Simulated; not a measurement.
# Ni2Cl4, PBE: a self-consistent calculation at fixed positions

Program: an electronic-structure code (development build), plane waves with its own PAW datasets. The cell is a known structure type with other elements put in, at an estimated volume. It was generated, and needn't be a real material.

## Input

Lengths are in Å, energies in eV and positions fractional. Keys for the starting density, mixing and convergence are left out.

```yaml
crystal:
  lattice:
    - [5.59864728, 0.0, 0.0]
    - [0.0, 5.59864728, 0.0]
    - [0.0, 0.0, 3.68028017]
  atoms:
    - { symbol: Ni, position: [0.0, 0.0, 0.0], spin: 2.0 }
    - { symbol: Ni, position: [0.5, 0.5, 0.5], spin: 2.0 }
    - { symbol: Cl, position: [0.304, 0.304, 0.0] }
    - { symbol: Cl, position: [0.696, 0.696, 0.0] }
    - { symbol: Cl, position: [0.804, 0.196, 0.5] }
    - { symbol: Cl, position: [0.196, 0.804, 0.5] }
kpoints:
  mp_grid: { grid: [3, 3, 5], shift: [0.5, 0.5, 0.0] }
magnetization:
  spin_polarized: true
scf:
  occupations: { method: fermi_dirac }
hamiltonian:
  pseudopotentials: { kind: paw }
  xc: pbe
basis:
  ecutwfc: 420
```

## Result

- Free energy: -16000.8063 eV per cell, -2666.8011 eV per atom (its zero depends on the PAW datasets)
- Energy extrapolated to zero smearing: -16000.8003 eV per cell
- Valence electrons: 64
- k-points at the start of the run: 23 (the crystal's symmetry wasn't imposed)
- Spin: collinear
- Total spin moment of the cell: about 0.0 μB

Electrons near each atom are the smooth valence density's integral over a sphere (radii in Å: Ni 1.38, Cl 1.28). The spheres may overlap, only waves up to 11 Å⁻¹ are summed, and the values aren't ionic charges. The spin moments are the program's own, from other spheres that don't overlap.

| Atom | Electrons | Spin moment, μB |
|---|---|---|
| Ni 1 | 17.32 | -1.35 |
| Ni 2 | 17.32 | 1.35 |
| Cl 3 | 6.24 | 0.06 |
| Cl 4 | 6.24 | 0.06 |
| Cl 5 | 6.24 | -0.06 |
| Cl 6 | 6.24 | -0.06 |

Long-wave Fourier components of the smooth valence density, as its integral over the cell times exp(-iG·r), in electrons:

| h k l | d, Å | Re | Im |
|---|---|---|---|
| 1 1 0 | 3.959 | 31.8 | 0.00 |
| 1 -1 0 | 3.959 | 31.8 | 0.00 |
| 0 1 1 | 3.075 | 22.4 | 0.00 |
| 0 1 -1 | 3.075 | 22.4 | 0.00 |
| 1 0 1 | 3.075 | 22.4 | 0.00 |
| 1 0 -1 | 3.075 | 22.4 | 0.00 |
| 0 2 0 | 2.799 | 16.4 | 0.00 |
| 2 0 0 | 2.799 | 16.4 | 0.00 |
| 1 1 1 | 2.696 | -10.5 | 0.00 |
| 1 1 -1 | 2.696 | -10.5 | 0.00 |
| 1 -1 1 | 2.696 | 10.5 | 0.00 |
| 1 -1 -1 | 2.696 | 10.5 | 0.00 |
| 1 2 0 | 2.504 | 6.10 | 0.00 |
| 1 -2 0 | 2.504 | -6.10 | 0.00 |

This state isn't known to be the ground state.
